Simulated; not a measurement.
# Tl2Sn2Se2, revPBE: a self-consistent calculation at fixed positions

Program: an electronic-structure code (development build), plane waves with its own PAW datasets. The cell is a known structure type with other elements put in, at an estimated volume. It was generated, and needn't be a real material.

## Input

Lengths are in Å, energies in eV and positions fractional. Keys for the starting density, mixing and convergence are left out.

```yaml
crystal:
  lattice:
    - [4.863424, 0.0, 0.0]
    - [-2.431712, 4.211852, 0.0]
    - [0.0, 0.0, 7.626946]
  atoms:
    - { symbol: Tl, position: [0.6667, 0.3333, 0.30797] }
    - { symbol: Tl, position: [0.3334, 0.6667, 0.80797] }
    - { symbol: Sn, position: [0.6667, 0.3333, 0.72] }
    - { symbol: Sn, position: [0.3334, 0.6667, 0.22] }
    - { symbol: Se, position: [0.0, 0.0, 0.0] }
    - { symbol: Se, position: [0.0, 0.0, 0.5] }
kpoints:
  mp_grid: { grid: [4, 4, 3], shift: [0.0, 0.0, 0.5] }
magnetization:
  spin_polarized: false
scf:
  occupations: { method: fermi_dirac }
  lower_state_search: "off"
hamiltonian:
  pseudopotentials: { kind: paw }
  xc: revpbe
basis:
  ecutwfc: 420
```

## Result

- Free energy: -45915.7944 eV per cell, -7652.6324 eV per atom (its zero depends on the PAW datasets)
- Energy extrapolated to zero smearing: -45915.7361 eV per cell
- Valence electrons: 86
- k-points at the start of the run: 17
- Spin: not polarised

Electrons near each atom are the smooth valence density's integral over a sphere (radii in Å: Tl 1.40, Sn 1.40, Se 1.40). The spheres may overlap, only waves up to 11 Å⁻¹ are summed, and the values aren't ionic charges.

| Atom | Electrons |
|---|---|
| Tl 1 | 11.36 |
| Tl 2 | 11.36 |
| Sn 3 | 12.13 |
| Sn 4 | 12.13 |
| Se 5 | 14.83 |
| Se 6 | 14.83 |

Long-wave Fourier components of the smooth valence density, as its integral over the cell times exp(-iG·r), in electrons:

| h k l | d, Å | Re | Im |
|---|---|---|---|
| 0 1 0 | 4.212 | 6.62 | 0.00 |
| 1 0 0 | 4.212 | 6.61 | 0.01 |
| 1 -1 0 | 4.212 | 6.61 | 0.01 |
| 0 0 2 | 3.813 | -6.00 | 4.25 |
| 0 1 1 | 3.687 | 2.58 | 8.19 |
| 0 1 -1 | 3.687 | -2.58 | 8.19 |
| 1 0 1 | 3.687 | -2.58 | -8.19 |
| 1 0 -1 | 3.687 | 2.58 | -8.19 |
| 1 -1 1 | 3.687 | 2.58 | 8.19 |
| 1 -1 -1 | 3.687 | -2.58 | 8.19 |
| 0 1 2 | 2.827 | 32.8 | -1.46 |
| 0 1 -2 | 2.827 | 32.8 | 1.46 |
| 1 0 2 | 2.827 | 32.8 | -1.47 |
| 1 0 -2 | 2.827 | 32.8 | 1.46 |

This state isn't known to be the ground state.
